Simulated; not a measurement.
# BiNd, r2SCAN: a self-consistent calculation at fixed positions

Program: an electronic-structure code (development build), plane waves with its own PAW datasets. The cell is a known structure type with other elements put in, at an estimated volume. It was generated, and needn't be a real material.

## Input

Lengths are in Å, energies in eV and positions fractional. Keys for the starting density, mixing and convergence are left out.

```yaml
crystal:
  lattice:
    - [0.0, 3.150865, 3.150865]
    - [3.150865, 0.0, 3.150865]
    - [3.150865, 3.150865, 0.0]
  atoms:
    - { symbol: Bi, position: [0.5, 0.5, 0.5] }
    - { symbol: Nd, position: [0.0, 0.0, 0.0] }
kpoints:
  mp_grid: { grid: [5, 5, 5], shift: [0.0, 0.0, 0.0] }
magnetization:
  spin_polarized: false
scf:
  occupations: { method: fermi_dirac }
  lower_state_search: standard
hamiltonian:
  pseudopotentials: { kind: paw }
  xc: r2scan
basis:
  ecutwfc: 500
```

## Result

- Free energy: -19755.6065 eV per cell, -9877.8032 eV per atom (its zero depends on the PAW datasets)
- Energy extrapolated to zero smearing: -19755.4210 eV per cell
- Valence electrons: 29
- k-points at the start of the run: 63 (the crystal's symmetry wasn't imposed)
- Spin: not polarised

Electrons near each atom are the smooth valence density's integral over a sphere (radii in Å: Bi 1.40, Nd 1.40). The spheres may overlap, only waves up to 11 Å⁻¹ are summed, and the values aren't ionic charges.

| Atom | Electrons |
|---|---|
| Bi 1 | 13.14 |
| Nd 2 | 11.52 |

Long-wave Fourier components of the smooth valence density, as its integral over the cell times exp(-iG·r), in electrons:

| h k l | d, Å | Re | Im |
|---|---|---|---|
| 0 0 1 | 3.638 | -1.55 | 0.00 |
| 0 1 0 | 3.638 | -1.54 | 0.00 |
| 1 0 0 | 3.638 | -1.55 | 0.00 |
| 1 1 1 | 3.638 | -1.55 | 0.00 |
| 0 1 1 | 3.151 | 15.3 | 0.00 |
| 1 0 1 | 3.151 | 15.3 | 0.00 |
| 1 1 0 | 3.151 | 15.3 | 0.00 |
| 0 1 -1 | 2.228 | 9.29 | 0.00 |
| 1 0 -1 | 2.228 | 9.30 | 0.00 |
| 1 1 2 | 2.228 | 9.30 | 0.00 |
| 1 2 1 | 2.228 | 9.29 | 0.00 |
| 1 -1 0 | 2.228 | 9.29 | 0.00 |
| 2 1 1 | 2.228 | 9.30 | 0.00 |
| 1 1 -1 | 1.900 | -1.05 | 0.00 |

This state isn't known to be the ground state.
